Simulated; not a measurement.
# Ge2Ti2Sm, PBE: a self-consistent calculation at fixed positions

Program: an electronic-structure code (development build), plane waves with its own PAW datasets. The cell is a known structure type with other elements put in, at an estimated volume. It was generated, and needn't be a real material.

## Input

Lengths are in Å, energies in eV and positions fractional. Keys for the starting density, mixing and convergence are left out.

```yaml
crystal:
  lattice:
    - [2.13318693, 3.69478593, 0.0]
    - [-2.13318693, 3.69478593, 0.0]
    - [0.0, 0.0, 6.96301506]
  atoms:
    - { symbol: Ge, position: [0.3333, 0.3334, 0.27192] }
    - { symbol: Ge, position: [0.6667, 0.6666, 0.72808] }
    - { symbol: Ti, position: [0.3333, 0.3334, 0.6387] }
    - { symbol: Ti, position: [0.6667, 0.6666, 0.3613] }
    - { symbol: Sm, position: [0.0, 0.0, 0.0] }
kpoints:
  mp_grid: { grid: [5, 5, 3], shift: [0.0, 0.0, 0.5] }
magnetization:
  spin_polarized: true
scf:
  occupations: { method: fermi_dirac }
hamiltonian:
  pseudopotentials: { kind: paw }
  xc: pbe
basis:
  ecutwfc: 420
```

## Result

- Free energy: -21835.7035 eV per cell, -4367.1407 eV per atom (its zero depends on the PAW datasets)
- Energy extrapolated to zero smearing: -21835.5421 eV per cell
- Valence electrons: 68
- k-points at the start of the run: 24
- Spin: collinear
- Total spin moment of the cell: about 7.5 μB

Electrons near each atom are the smooth valence density's integral over a sphere (radii in Å: Ge 1.40, Ti 1.40, Sm 1.40). The spheres may overlap, only waves up to 11 Å⁻¹ are summed, and the values aren't ionic charges. The spin moments are the program's own, from other spheres that don't overlap.

| Atom | Electrons | Spin moment, μB |
|---|---|---|
| Ge 1 | 13.34 | -0.05 |
| Ge 2 | 13.34 | -0.05 |
| Ti 3 | 10.91 | 0.55 |
| Ti 4 | 10.91 | 0.55 |
| Sm 5 | 13.75 | 5.60 |

Long-wave Fourier components of the smooth valence density, as its integral over the cell times exp(-iG·r), in electrons:

| h k l | d, Å | Re | Im |
|---|---|---|---|
| 0 0 1 | 6.963 | -3.47 | 0.00 |
| 0 1 0 | 3.695 | -8.89 | 0.00 |
| 1 0 0 | 3.695 | -8.87 | 0.00 |
| 1 1 0 | 3.695 | -8.87 | 0.00 |
| 0 0 2 | 3.482 | -13.1 | 0.00 |
| 0 1 1 | 3.264 | 8.49 | 0.00 |
| 0 1 -1 | 3.264 | 23.1 | 0.00 |
| 1 0 1 | 3.264 | 8.48 | 0.00 |
| 1 0 -1 | 3.264 | 23.1 | 0.00 |
| 1 1 1 | 3.264 | 23.1 | 0.00 |
| 1 1 -1 | 3.264 | 8.48 | 0.00 |
| 0 1 2 | 2.534 | 10.2 | 0.00 |
| 0 1 -2 | 2.534 | 23.3 | 0.00 |
| 1 0 2 | 2.534 | 10.2 | 0.00 |

This state isn't known to be the ground state. An open f shell has many self-consistent states, and a run often ends in a higher one.
